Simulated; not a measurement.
# Au2TmIn, PBE: a self-consistent calculation at fixed positions

Program: an electronic-structure code (development build), plane waves with its own PAW datasets. The cell is disordered. It was generated, and needn't be a real material.

## Input

Lengths are in Å, energies in eV and positions fractional. Keys for the starting density, mixing and convergence are left out.

```yaml
crystal:
  lattice:
    - [4.148765, -0.076361, 0.162617]
    - [0.192204, 5.005578, 0.287503]
    - [-1.023553, 0.909036, 4.274821]
  atoms:
    - { symbol: Au, position: [0.769517, 0.494003, 0.798887] }
    - { symbol: Au, position: [0.212275, 0.784629, 0.571596] }
    - { symbol: Tm, position: [0.370071, 0.337618, 0.274535] }
    - { symbol: In, position: [0.906863, 0.953611, 0.97217] }
kpoints:
  mp_grid: { grid: [5, 4, 4], shift: [0.5, 0.5, 0.5] }
magnetization:
  spin_polarized: false
scf:
  occupations: { method: fermi_dirac }
  lower_state_search: "off"
hamiltonian:
  pseudopotentials: { kind: paw }
  xc: pbe
basis:
  ecutwfc: 420
```

## Result

- Free energy: -44809.1733 eV per cell, -11202.2933 eV per atom (its zero depends on the PAW datasets)
- Energy extrapolated to zero smearing: -44808.9699 eV per cell
- Valence electrons: 74
- k-points at the start of the run: 40
- Spin: not polarised

Electrons near each atom are the smooth valence density's integral over a sphere (radii in Å: Au 1.40, Tm 1.40, In 1.40). The spheres may overlap, only waves up to 11 Å⁻¹ are summed, and the values aren't ionic charges.

| Atom | Electrons |
|---|---|
| Au 1 | 18.14 |
| Au 2 | 18.09 |
| Tm 3 | 20.93 |
| In 4 | 11.67 |

Long-wave Fourier components of the smooth valence density, as the integral over the cell of the density times exp(-iG·r), in electrons:

| h k l | d, Å | Re | Im |
|---|---|---|---|
| 0 1 0 | 4.848 | -12.5 | 1.10 |
| 0 0 1 | 4.255 | -2.18 | 3.86 |
| 1 0 0 | 4.062 | 0.52 | -7.82 |
| 0 1 1 | 3.705 | -17.5 | -8.68 |
| 1 0 -1 | 3.297 | 25.6 | 6.03 |
| 1 1 0 | 3.234 | 12.3 | 9.85 |
| 1 -1 0 | 3.006 | 10.3 | -17.7 |
| 1 -1 -1 | 2.922 | 3.84 | 23.7 |
| 0 1 -1 | 2.855 | 19.9 | -5.48 |
| 1 0 1 | 2.676 | -11.5 | 30.8 |
| 1 1 1 | 2.584 | 17.7 | 7.59 |
| 1 1 -1 | 2.566 | -26.7 | -8.38 |
| 0 2 0 | 2.424 | -0.37 | 20.3 |
| 0 2 1 | 2.386 | 25.1 | 10.1 |

This state isn't known to be the ground state. Spin polarisation was switched off, and a magnetic state may lie much lower.
